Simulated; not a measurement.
# Mg4Ge2O8, revPBE: a self-consistent calculation at fixed positions

Program: an electronic-structure code (development build), plane waves with its own PAW datasets. The cell is strained, with displaced atoms. It was generated, and needn't be a real material.

## Input

Lengths are in Å, energies in eV and positions fractional. Keys for the starting density, mixing and convergence are left out.

```yaml
crystal:
  lattice:
    - [0.006357, 4.198552, 4.185451]
    - [4.201034, 0.014106, 4.177702]
    - [4.206345, 4.196114, 0.008796]
  atoms:
    - { symbol: Mg, position: [0.060094, 0.003733, 0.983844] }
    - { symbol: Mg, position: [0.506368, 0.987562, 0.989731] }
    - { symbol: Mg, position: [0.993632, 0.988462, 0.510831] }
    - { symbol: Mg, position: [0.003981, 0.479507, 0.94199] }
    - { symbol: Ge, position: [0.63389, 0.616761, 0.631409] }
    - { symbol: Ge, position: [0.384736, 0.40942, 0.352935] }
    - { symbol: O, position: [0.756132, 0.774765, 0.290454] }
    - { symbol: O, position: [0.238426, 0.742953, 0.208777] }
    - { symbol: O, position: [0.726147, 0.788566, 0.738051] }
    - { symbol: O, position: [0.738971, 0.283618, 0.21453] }
    - { symbol: O, position: [0.782648, 0.273209, 0.718555] }
    - { symbol: O, position: [0.285423, 0.205529, 0.778305] }
    - { symbol: O, position: [0.279348, 0.696716, 0.763762] }
    - { symbol: O, position: [0.281567, 0.250563, 0.243614] }
kpoints:
  mp_grid: { grid: [4, 4, 4], shift: [0.5, 0.5, 0.5] }
magnetization:
  spin_polarized: false
scf:
  occupations: { method: fermi_dirac }
  lower_state_search: "off"
hamiltonian:
  pseudopotentials: { kind: paw }
  xc: revpbe
basis:
  ecutwfc: 420
```

## Result

- Free energy: -20857.5940 eV per cell, -1489.8281 eV per atom (its zero depends on the PAW datasets)
- Energy extrapolated to zero smearing: -20857.5940 eV per cell
- Valence electrons: 116
- k-points at the start of the run: 32
- Spin: not polarised

Electrons near each atom are the smooth valence density's integral over a sphere (radii in Å: Mg 1.40, Ge 1.40, O 0.95). The spheres may overlap, only waves up to 11 Å⁻¹ are summed, and the values aren't ionic charges.

| Atom | Electrons |
|---|---|
| Mg 1 | 10.53 |
| Mg 2 | 10.01 |
| Mg 3 | 9.34 |
| Mg 4 | 9.83 |
| Ge 5 | 15.50 |
| Ge 6 | 14.73 |
| O 7 | 5.82 |
| O 8 | 5.96 |
| O 9 | 5.87 |
| O 10 | 5.84 |
| O 11 | 5.85 |
| O 12 | 5.87 |
| O 13 | 5.82 |
| O 14 | 5.71 |

Long-wave Fourier components of the smooth valence density, as the integral over the cell of the density times exp(-iG·r), in electrons:

| h k l | d, Å | Re | Im |
|---|---|---|---|
| 1 1 1 | 4.849 | 4.89 | -8.91 |
| 1 0 0 | 4.839 | -3.04 | -1.47 |
| 0 0 1 | 4.835 | 2.77 | 4.44 |
| 0 1 0 | 4.827 | -1.88 | 1.29 |
| 0 1 1 | 4.200 | 1.35 | -2.53 |
| 1 0 1 | 4.190 | -3.16 | -5.10 |
| 1 1 0 | 4.177 | 1.89 | -2.72 |
| 1 1 2 | 2.971 | -16.6 | -16.1 |
| 2 1 1 | 2.964 | -18.2 | -2.44 |
| 1 -1 0 | 2.962 | 18.0 | -0.02 |
| 1 2 1 | 2.962 | -19.0 | 2.04 |
| 1 0 -1 | 2.962 | 16.8 | -11.0 |
| 0 1 -1 | 2.953 | 18.0 | -4.23 |
| 1 2 2 | 2.534 | 30.6 | 0.62 |

This state isn't known to be the ground state.
